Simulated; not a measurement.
# Yb2Au4In8, PBE: a self-consistent calculation at fixed positions

Program: an electronic-structure code (development build), plane waves with its own PAW datasets. The cell is strained, with displaced atoms. It was generated, and needn't be a real material.

## Input

Lengths are in Å, energies in eV and positions fractional. Keys for the starting density, mixing and convergence are left out.

```yaml
crystal:
  lattice:
    - [7.582944, 0.150151, 0.062723]
    - [0.089115, 4.627442, -0.034135]
    - [-2.836035, -0.126247, 8.728155]
  atoms:
    - { symbol: Yb, position: [0.158897, 0.802219, 0.800822] }
    - { symbol: Yb, position: [0.837933, 0.212483, 0.21032] }
    - { symbol: Au, position: [0.279066, 0.253696, 0.033962] }
    - { symbol: Au, position: [0.706433, 0.752999, 0.938973] }
    - { symbol: Au, position: [0.255475, 0.252807, 0.584359] }
    - { symbol: Au, position: [0.735077, 0.766279, 0.412425] }
    - { symbol: In, position: [0.907814, 0.249626, 0.882312] }
    - { symbol: In, position: [0.080327, 0.697265, 0.136983] }
    - { symbol: In, position: [0.884798, 0.195716, 0.558689] }
    - { symbol: In, position: [0.0731, 0.756674, 0.432819] }
    - { symbol: In, position: [0.473449, 0.242357, 0.36964] }
    - { symbol: In, position: [0.527204, 0.735004, 0.651618] }
    - { symbol: In, position: [0.47032, 0.188248, 0.87841] }
    - { symbol: In, position: [0.527118, 0.740001, 0.130467] }
kpoints:
  mp_grid: { grid: [3, 4, 2], shift: [0.0, 0.0, 0.5] }
magnetization:
  spin_polarized: false
scf:
  occupations: { method: fermi_dirac }
  lower_state_search: "off"
hamiltonian:
  pseudopotentials: { kind: paw }
  xc: pbe
basis:
  ecutwfc: 420
```

## Result

- Free energy: -124971.6929 eV per cell, -8926.5495 eV per atom (its zero depends on the PAW datasets)
- Energy extrapolated to zero smearing: -124971.5488 eV per cell
- Valence electrons: 228
- k-points at the start of the run: 12
- Spin: not polarised

Electrons near each atom are the smooth valence density's integral over a sphere (radii in Å: Yb 1.40, Au 1.40, In 1.40). The spheres may overlap, only waves up to 11 Å⁻¹ are summed, and the values aren't ionic charges.

| Atom | Electrons |
|---|---|
| Yb 1 | 22.11 |
| Yb 2 | 22.10 |
| Au 3 | 18.12 |
| Au 4 | 18.10 |
| Au 5 | 17.93 |
| Au 6 | 18.13 |
| In 7 | 11.57 |
| In 8 | 11.55 |
| In 9 | 11.70 |
| In 10 | 11.71 |
| In 11 | 11.40 |
| In 12 | 11.46 |
| In 13 | 11.88 |
| In 14 | 11.68 |

Long-wave Fourier components of the smooth valence density, as its integral over the cell times exp(-iG·r), in electrons:

| h k l | d, Å | Re | Im |
|---|---|---|---|
| 0 0 1 | 8.751 | 12.3 | 1.09 |
| 1 0 0 | 7.228 | 6.76 | 2.94 |
| 1 0 -1 | 6.638 | -34.1 | -0.42 |
| 1 0 1 | 4.897 | 24.4 | -6.08 |
| 0 1 0 | 4.624 | 15.6 | 0.10 |
| 0 0 2 | 4.375 | 14.7 | 8.14 |
| 1 0 -2 | 4.370 | 11.3 | -2.29 |
| 0 1 -1 | 4.115 | 9.08 | -5.76 |
| 0 1 1 | 4.062 | -11.0 | 6.19 |
| 1 1 0 | 3.954 | -9.52 | 2.22 |
| 1 1 -1 | 3.871 | -11.8 | -5.17 |
| 1 -1 0 | 3.839 | 15.4 | 4.26 |
| 2 0 -1 | 3.763 | -20.2 | 1.21 |
| 1 -1 -1 | 3.722 | -16.9 | -3.95 |

This state isn't known to be the ground state.
